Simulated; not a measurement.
# HoAs, BLYP: a self-consistent calculation at fixed positions

Program: an electronic-structure code (development build), plane waves with its own PAW datasets. The cell is a known structure type with other elements put in, at an estimated volume. It was generated, and needn't be a real material.

## Input

Lengths are in Å, energies in eV and positions fractional. Keys for the starting density, mixing and convergence are left out.

```yaml
crystal:
  lattice:
    - [0.0, 2.921971, 2.921971]
    - [2.921971, 0.0, 2.921971]
    - [2.921971, 2.921971, 0.0]
  atoms:
    - { symbol: Ho, position: [0.5, 0.5, 0.5] }
    - { symbol: As, position: [0.0, 0.0, 0.0] }
kpoints:
  mp_grid: { grid: [5, 5, 5], shift: [0.0, 0.0, 0.0] }
magnetization:
  spin_polarized: false
scf:
  occupations: { method: fermi_dirac }
  lower_state_search: "off"
hamiltonian:
  pseudopotentials: { kind: paw }
  xc: blyp
basis:
  ecutwfc: 420
```

## Result

- Free energy: -16208.7348 eV per cell, -8104.3674 eV per atom (its zero depends on the PAW datasets)
- Energy extrapolated to zero smearing: -16208.4029 eV per cell
- Valence electrons: 36
- k-points at the start of the run: 10
- Spin: not polarised

Electrons near each atom are the smooth valence density's integral over a sphere (radii in Å: Ho 1.40, As 1.40). The spheres may overlap, only waves up to 11 Å⁻¹ are summed, and the values aren't ionic charges.

| Atom | Electrons |
|---|---|
| Ho 1 | 18.95 |
| As 2 | 14.24 |

Long-wave Fourier components of the smooth valence density, as its integral over the cell times exp(-iG·r), in electrons:

| h k l | d, Å | Re | Im |
|---|---|---|---|
| 0 0 1 | 3.374 | -3.68 | 0.00 |
| 0 1 0 | 3.374 | -3.68 | 0.00 |
| 1 0 0 | 3.374 | -3.68 | 0.00 |
| 1 1 1 | 3.374 | -3.68 | 0.00 |
| 0 1 1 | 2.922 | 23.3 | 0.00 |
| 1 0 1 | 2.922 | 23.3 | 0.00 |
| 1 1 0 | 2.922 | 23.3 | 0.00 |
| 0 1 -1 | 2.066 | 17.1 | 0.00 |
| 1 0 -1 | 2.066 | 17.1 | 0.00 |
| 1 1 2 | 2.066 | 17.1 | 0.00 |
| 1 2 1 | 2.066 | 17.1 | 0.00 |
| 1 -1 0 | 2.066 | 17.1 | 0.00 |
| 2 1 1 | 2.066 | 17.1 | 0.00 |
| 0 1 2 | 1.762 | -1.78 | 0.00 |

This state isn't known to be the ground state.
